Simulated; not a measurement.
# S4As4Ni4, RPBE: a self-consistent calculation at fixed positions

Program: an electronic-structure code (development build), plane waves with its own PAW datasets. The cell is strained, with displaced atoms. It was generated, and needn't be a real material.

## Input

Lengths are in Å, energies in eV and positions fractional. Keys for the starting density, mixing and convergence are left out.

```yaml
crystal:
  lattice:
    - [5.567813, -0.005809, -0.002985]
    - [-0.005809, 5.640173, 0.011533]
    - [-0.002985, 0.011533, 5.580434]
  atoms:
    - { symbol: S, position: [0.63076, 0.640342, 0.645459] }
    - { symbol: S, position: [0.862577, 0.36072, 0.144042] }
    - { symbol: S, position: [0.132774, 0.866748, 0.3339] }
    - { symbol: S, position: [0.360163, 0.138292, 0.848872] }
    - { symbol: As, position: [0.414249, 0.416771, 0.440314] }
    - { symbol: As, position: [0.089724, 0.578365, 0.892072] }
    - { symbol: As, position: [0.904257, 0.094067, 0.586654] }
    - { symbol: As, position: [0.601252, 0.9063, 0.078042] }
    - { symbol: Ni, position: [0.987141, 0.004431, 0.011602] }
    - { symbol: Ni, position: [0.492416, 0.028808, 0.484078] }
    - { symbol: Ni, position: [0.472919, 0.530063, 0.994733] }
    - { symbol: Ni, position: [0.97836, 0.489307, 0.508553] }
kpoints:
  mp_grid: { grid: [3, 3, 3], shift: [0.5, 0.0, 0.0] }
magnetization:
  spin_polarized: false
scf:
  occupations: { method: fermi_dirac, width: 0.0305 }
  lower_state_search: "off"
hamiltonian:
  pseudopotentials: { kind: paw }
  xc: rpbe
basis:
  ecutwfc: 420
```

## Result

- Free energy: -46449.5134 eV per cell, -3870.7928 eV per atom (its zero depends on the PAW datasets)
- Energy extrapolated to zero smearing: -46449.5009 eV per cell
- Valence electrons: 156
- k-points at the start of the run: 14
- Spin: not polarised

Electrons near each atom are the smooth valence density's integral over a sphere (radii in Å: S 1.32, As 1.40, Ni 1.38). The spheres may overlap, only waves up to 11 Å⁻¹ are summed, and the values aren't ionic charges.

| Atom | Electrons |
|---|---|
| S 1 | 5.71 |
| S 2 | 5.55 |
| S 3 | 5.56 |
| S 4 | 5.52 |
| As 5 | 14.38 |
| As 6 | 14.30 |
| As 7 | 14.17 |
| As 8 | 14.29 |
| Ni 9 | 18.21 |
| Ni 10 | 18.04 |
| Ni 11 | 18.05 |
| Ni 12 | 18.12 |

Long-wave Fourier components of the smooth valence density, as the integral over the cell of the density times exp(-iG·r), in electrons:

| h k l | d, Å | Re | Im |
|---|---|---|---|
| 0 1 0 | 5.640 | -0.88 | -1.89 |
| 0 0 1 | 5.580 | -1.16 | 2.36 |
| 1 0 0 | 5.568 | 0.15 | 1.36 |
| 0 1 1 | 3.975 | 2.93 | 14.3 |
| 1 -1 0 | 3.966 | -0.01 | 18.3 |
| 0 1 -1 | 3.959 | 1.63 | 27.0 |
| 1 1 0 | 3.958 | 0.54 | 13.2 |
| 1 0 -1 | 3.944 | -0.45 | -13.7 |
| 1 0 1 | 3.939 | 2.62 | 10.3 |
| 1 -1 -1 | 3.239 | 28.8 | 12.6 |
| 1 1 1 | 3.232 | 24.6 | 0.17 |
| 1 -1 1 | 3.227 | 26.0 | 9.64 |
| 1 1 -1 | 3.225 | 28.0 | 0.53 |
| 0 2 0 | 2.820 | 66.8 | -8.23 |

This state isn't known to be the ground state. Spin polarisation was switched off, and a magnetic state may lie much lower.
